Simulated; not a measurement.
# Sn9Y3, PBE: a self-consistent calculation at fixed positions

Program: an electronic-structure code (development build), plane waves with its own PAW datasets. The cell is a slab in vacuum. It was generated, and needn't be a real material.

## Input

Lengths are in Å, energies in eV and positions fractional. Keys for the starting density, mixing and convergence are left out.

```yaml
crystal:
  lattice:
    - [4.597604, 0.0, 0.0]
    - [0.189789, -4.588309, 0.0]
    - [0.0, 0.0, 26.352661]
  atoms:
    - { symbol: Sn, position: [0.999581, 0.470852, 0.133752] }
    - { symbol: Sn, position: [0.019941, 0.552353, 0.295499] }
    - { symbol: Sn, position: [0.063011, 0.515189, 0.46587] }
    - { symbol: Sn, position: [0.513546, 0.418832, 0.041821] }
    - { symbol: Sn, position: [0.458716, 0.475206, 0.199629] }
    - { symbol: Sn, position: [0.553594, 0.572719, 0.387487] }
    - { symbol: Sn, position: [0.508299, 0.023465, 0.129891] }
    - { symbol: Sn, position: [0.497303, 0.99855, 0.292113] }
    - { symbol: Sn, position: [0.553385, 0.020809, 0.471264] }
    - { symbol: "Y", position: [0.030579, 0.034425, 0.045753] }
    - { symbol: "Y", position: [0.067005, 0.043578, 0.221457] }
    - { symbol: "Y", position: [0.029482, 0.038741, 0.381913] }
kpoints:
  mp_grid: { grid: [4, 4, 1], shift: [0.5, 0.5, 0.0] }
magnetization:
  spin_polarized: false
scf:
  occupations: { method: fermi_dirac }
  lower_state_search: "off"
hamiltonian:
  pseudopotentials: { kind: paw }
  xc: pbe
basis:
  ecutwfc: 420
```

## Result

- Free energy: -65764.5229 eV per cell, -5480.3769 eV per atom (its zero depends on the PAW datasets)
- Energy extrapolated to zero smearing: -65764.4060 eV per cell
- Valence electrons: 159
- k-points at the start of the run: 8
- Spin: not polarised

Electrons near each atom are the smooth valence density's integral over a sphere (radii in Å: Sn 1.40, Y 1.40). The spheres may overlap, only waves up to 11 Å⁻¹ are summed, and the values aren't ionic charges.

| Atom | Electrons |
|---|---|
| Sn 1 | 12.39 |
| Sn 2 | 12.34 |
| Sn 3 | 12.21 |
| Sn 4 | 12.32 |
| Sn 5 | 12.49 |
| Sn 6 | 12.32 |
| Sn 7 | 12.39 |
| Sn 8 | 12.37 |
| Sn 9 | 12.17 |
| Y 10 | 8.91 |
| Y 11 | 9.15 |
| Y 12 | 8.95 |

Long-wave Fourier components of the smooth valence density, as its integral over the cell times exp(-iG·r), in electrons:

| h k l | d, Å | Re | Im |
|---|---|---|---|
| 0 0 1 | 26.353 | -4.49 | -99.5 |
| 0 0 2 | 13.176 | 2.37 | -2.81 |
| 0 0 3 | 8.784 | -10.2 | -32.2 |
| 0 0 4 | 6.588 | 3.86 | 3.67 |
| 0 0 5 | 5.271 | -7.85 | -19.8 |
| 1 0 0 | 4.594 | -9.78 | -5.87 |
| 0 1 0 | 4.588 | -7.03 | -8.17 |
| 1 0 1 | 4.525 | -9.08 | 2.71 |
| 1 0 -1 | 4.525 | 2.57 | -7.04 |
| 0 1 1 | 4.520 | -4.82 | -8.47 |
| 0 1 -1 | 4.520 | 0.89 | -17.1 |
| 0 0 6 | 4.392 | 6.74 | 9.63 |
| 1 0 2 | 4.338 | -6.08 | 9.12 |
| 1 0 -2 | 4.338 | 0.41 | 2.60 |

This state isn't known to be the ground state.
